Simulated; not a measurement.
# Ho4Ni8, a composed functional: a self-consistent calculation at fixed positions

Program: an electronic-structure code (development build), plane waves with its own PAW datasets. The cell matches entry 1538295 of the Crystallography Open Database, at 0.967 times its volume per atom.

## Input

Lengths are in Å, energies in eV and positions fractional. Keys for the starting density, mixing and convergence are left out.

```yaml
crystal:
  lattice:
    - [3.5256739, 3.5256739, 7.0513478]
    - [-3.5256739, 3.5256739, 0.0]
    - [3.5256739, 3.5256739, 0.0]
  atoms:
    - { symbol: Ho, position: [0.0, 0.0, 0.0], spin: 4.0 }
    - { symbol: Ho, position: [0.5, 0.5, 0.0], spin: 4.0 }
    - { symbol: Ho, position: [0.25, 0.0, 0.25], spin: 4.0 }
    - { symbol: Ho, position: [0.75, 0.5, 0.25], spin: 4.0 }
    - { symbol: Ni, position: [0.125, 0.5, 0.625], spin: -2.0 }
    - { symbol: Ni, position: [0.625, 0.0, 0.625], spin: -2.0 }
    - { symbol: Ni, position: [0.375, 0.75, 0.625], spin: -2.0 }
    - { symbol: Ni, position: [0.875, 0.25, 0.625], spin: -2.0 }
    - { symbol: Ni, position: [0.125, 0.5, 0.125], spin: -2.0 }
    - { symbol: Ni, position: [0.625, 0.0, 0.125], spin: -2.0 }
    - { symbol: Ni, position: [0.375, 0.25, 0.625], spin: -2.0 }
    - { symbol: Ni, position: [0.875, 0.75, 0.625], spin: -2.0 }
kpoints:
  mp_grid: { grid: [3, 4, 5], shift: [0.5, 0.0, 0.0] }
magnetization:
  spin_polarized: true
scf:
  occupations: { method: fermi_dirac }
hamiltonian:
  pseudopotentials: { kind: paw }
  xc:
    exchange: { pbe: { weight: 1.0, kappa: 1.066, mu: 0.2587 } }
    correlation: { pbe: 1.0 }
basis:
  ecutwfc: 420
```

## Result

- Free energy: -92372.1846 eV per cell, -7697.6820 eV per atom (its zero depends on the PAW datasets)
- Energy extrapolated to zero smearing: -92371.9327 eV per cell
- Valence electrons: 228
- k-points at the start of the run: 31 (the crystal's symmetry wasn't imposed)
- Spin: collinear

Electrons near each atom are the smooth valence density's integral over a sphere (radii in Å: Ho 1.40, Ni 1.38). The spheres may overlap, only waves up to 11 Å⁻¹ are summed, and the values aren't ionic charges. The spin moments are the program's own, from other spheres that don't overlap.

| Atom | Electrons | Spin moment, μB |
|---|---|---|
| Ho 1 | 18.99 | 3.65 |
| Ho 2 | 18.99 | 3.65 |
| Ho 3 | 18.99 | 3.65 |
| Ho 4 | 18.99 | 3.65 |
| Ni 5 | 17.87 | 0.05 |
| Ni 6 | 17.87 | 0.05 |
| Ni 7 | 17.87 | 0.04 |
| Ni 8 | 17.87 | 0.04 |
| Ni 9 | 17.87 | 0.05 |
| Ni 10 | 17.87 | 0.05 |
| Ni 11 | 17.87 | 0.04 |
| Ni 12 | 17.87 | 0.04 |

Long-wave Fourier components of the smooth valence density, as its integral over the cell times exp(-iG·r), in electrons:

| h k l | d, Å | Re | Im |
|---|---|---|---|
| 0 0 1 | 4.071 | -11.3 | 11.3 |
| 1 1 0 | 4.071 | -11.3 | 11.3 |
| 1 -1 0 | 4.071 | -11.3 | 11.3 |
| 2 0 1 | 4.071 | -11.3 | -11.3 |
| 0 2 0 | 2.493 | 46.7 | 0.00 |
| 1 1 -1 | 2.493 | 46.7 | 0.00 |
| 1 -1 -1 | 2.493 | 46.7 | 0.00 |
| 2 0 2 | 2.493 | 46.6 | 0.00 |
| 3 1 1 | 2.493 | 46.7 | 0.00 |
| 3 -1 1 | 2.493 | 46.7 | 0.00 |
| 0 2 1 | 2.126 | 51.1 | -51.1 |
| 0 2 -1 | 2.126 | 51.1 | 51.1 |
| 1 1 2 | 2.126 | 51.1 | 51.1 |
| 1 -1 2 | 2.126 | 51.1 | 51.1 |

This state isn't known to be the ground state. An open f shell has many self-consistent states, and a run often ends in a higher one.
